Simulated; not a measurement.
# Pd10B4, a composed functional: a self-consistent calculation at fixed positions

Program: an electronic-structure code (development build), plane waves with its own PAW datasets. The cell is a slab in vacuum. It was generated, and needn't be a real material.

## Input

Lengths are in Å, energies in eV and positions fractional. Keys for the starting density, mixing and convergence are left out.

```yaml
crystal:
  lattice:
    - [4.992277, 0.0, 0.0]
    - [0.07353, -5.475911, 0.0]
    - [0.0, 0.0, 22.15005861]
  atoms:
    - { symbol: Pd, position: [0.401392, 0.791138, 0.44464039] }
    - { symbol: Pd, position: [0.261596, 0.301722, 0.44771405] }
    - { symbol: Pd, position: [0.410579, 0.786728, 0.57209949] }
    - { symbol: Pd, position: [0.915723, 0.959358, 0.61625384] }
    - { symbol: Pd, position: [0.759869, 0.441112, 0.61020559] }
    - { symbol: Pd, position: [0.250314, 0.311489, 0.56680565] }
    - { symbol: B, position: [0.1482, 0.00244, 0.50661548] }
    - { symbol: B, position: [0.156093, 0.603656, 0.38374616] }
    - { symbol: B, position: [0.531118, 0.087093, 0.38446403] }
    - { symbol: B, position: [0.505533, 0.508986, 0.50611037] }
    - { symbol: Pd, position: [0.953828, 0.662269, 0.50246583] }
    - { symbol: Pd, position: [0.924712, 0.948017, 0.39322538] }
    - { symbol: Pd, position: [0.741269, 0.450006, 0.3939733] }
    - { symbol: Pd, position: [0.751068, 0.179577, 0.50958276] }
kpoints:
  mp_grid: { grid: [4, 4, 1], shift: [0.0, 0.5, 0.0] }
magnetization:
  spin_polarized: false
scf:
  occupations: { method: cold, width: 0.2052 }
  lower_state_search: "off"
hamiltonian:
  pseudopotentials: { kind: paw }
  xc:
    exchange: { pbe: { weight: 1.0, kappa: 1.223, mu: 0.141 } }
    correlation: lda
efield:
  axis: 3
  dipole_correction: true
basis:
  ecutwfc: 420
```

## Result

- Free energy: -70285.7096 eV per cell, -5020.4078 eV per atom (its zero depends on the PAW datasets)
- Energy extrapolated to zero smearing: -70285.7196 eV per cell
- Valence electrons: 192
- k-points at the start of the run: 8
- Spin: not polarised

Electrons near each atom are the smooth valence density's integral over a sphere (radii in Å: Pd 1.40, B 1.15). The spheres may overlap, only waves up to 11 Å⁻¹ are summed, and the values aren't ionic charges.

| Atom | Electrons |
|---|---|
| Pd 1 | 17.74 |
| Pd 2 | 17.69 |
| Pd 3 | 17.36 |
| Pd 4 | 17.13 |
| Pd 5 | 17.20 |
| Pd 6 | 17.47 |
| B 7 | 2.94 |
| B 8 | 2.58 |
| B 9 | 2.56 |
| B 10 | 3.01 |
| Pd 11 | 17.45 |
| Pd 12 | 17.36 |
| Pd 13 | 17.28 |
| Pd 14 | 17.45 |

Long-wave Fourier components of the smooth valence density, as its integral over the cell times exp(-iG·r), in electrons:

| h k l | d, Å | Re | Im |
|---|---|---|---|
| 0 0 1 | 22.150 | -167 | 2.08 |
| 0 0 2 | 11.075 | 103 | -2.94 |
| 0 0 3 | 7.383 | -29.5 | 2.04 |
| 0 0 4 | 5.537 | -25.6 | 0.22 |
| 0 1 0 | 5.476 | -4.19 | -1.01 |
| 0 1 1 | 5.316 | 6.03 | 1.57 |
| 0 1 -1 | 5.316 | 3.05 | 0.79 |
| 1 0 0 | 4.992 | 13.3 | 14.3 |
| 0 1 2 | 4.909 | -7.78 | -1.69 |
| 0 1 -2 | 4.909 | -2.49 | -1.47 |
| 1 0 1 | 4.870 | -10.3 | -6.66 |
| 1 0 -1 | 4.870 | -8.21 | -8.98 |
| 1 0 2 | 4.551 | 1.26 | -8.44 |
| 1 0 -2 | 4.551 | -1.46 | -5.85 |

This state isn't known to be the ground state.
